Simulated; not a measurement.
# LuO2Rb2, r2SCAN: a self-consistent calculation at fixed positions

Program: an electronic-structure code (development build), plane waves with its own PAW datasets. The cell is a known structure type with other elements put in, at an estimated volume. It was generated, and needn't be a real material.

## Input

Lengths are in Å, energies in eV and positions fractional. Keys for the starting density, mixing and convergence are left out.

```yaml
crystal:
  lattice:
    - [0.0, 4.186123, 0.0]
    - [4.186123, 0.0, 0.0]
    - [2.093061, 2.093061, -7.200556]
  atoms:
    - { symbol: Lu, position: [0.0, 0.0, 0.0] }
    - { symbol: O, position: [0.1387, 0.1387, 0.7226] }
    - { symbol: O, position: [0.8613, 0.8613, 0.2774] }
    - { symbol: Rb, position: [0.333, 0.333, 0.334] }
    - { symbol: Rb, position: [0.667, 0.667, 0.666] }
kpoints:
  mp_grid: { grid: [5, 5, 3], shift: [0.5, 0.5, 0.5] }
magnetization:
  spin_polarized: false
scf:
  occupations: { method: methfessel_paxton, width: 0.0316 }
  lower_state_search: "off"
hamiltonian:
  pseudopotentials: { kind: paw }
  xc: r2scan
basis:
  ecutwfc: 500
```

## Result

- Free energy: -22439.4200 eV per cell, -4487.8840 eV per atom (its zero depends on the PAW datasets)
- Energy extrapolated to zero smearing: -22439.4199 eV per cell
- Valence electrons: 55
- k-points at the start of the run: 24
- Spin: not polarised

Electrons near each atom are the smooth valence density's integral over a sphere (radii in Å: Lu 1.40, O 0.95, Rb 1.40). The spheres may overlap, only waves up to 11 Å⁻¹ are summed, and the values aren't ionic charges.

| Atom | Electrons |
|---|---|
| Lu 1 | 23.22 |
| O 2 | 5.66 |
| O 3 | 5.66 |
| Rb 4 | 7.50 |
| Rb 5 | 7.50 |

Long-wave Fourier components of the smooth valence density, as its integral over the cell times exp(-iG·r), in electrons:

| h k l | d, Å | Re | Im |
|---|---|---|---|
| 0 0 1 | 7.201 | 13.1 | 0.00 |
| 0 1 0 | 4.020 | 21.1 | 0.00 |
| 0 1 1 | 4.020 | 21.1 | 0.00 |
| 1 0 0 | 4.020 | 21.1 | 0.00 |
| 1 0 1 | 4.020 | 21.1 | 0.00 |
| 0 0 2 | 3.600 | 3.77 | 0.00 |
| 0 1 2 | 3.155 | 18.3 | 0.00 |
| 0 1 -1 | 3.155 | 18.3 | 0.00 |
| 1 0 2 | 3.155 | 18.3 | 0.00 |
| 1 0 -1 | 3.155 | 18.3 | 0.00 |
| 1 1 1 | 2.960 | 34.6 | 0.00 |
| 1 -1 0 | 2.960 | 34.6 | 0.00 |
| 1 1 0 | 2.738 | 11.2 | 0.00 |
| 1 1 2 | 2.738 | 11.2 | 0.00 |

This state isn't known to be the ground state.
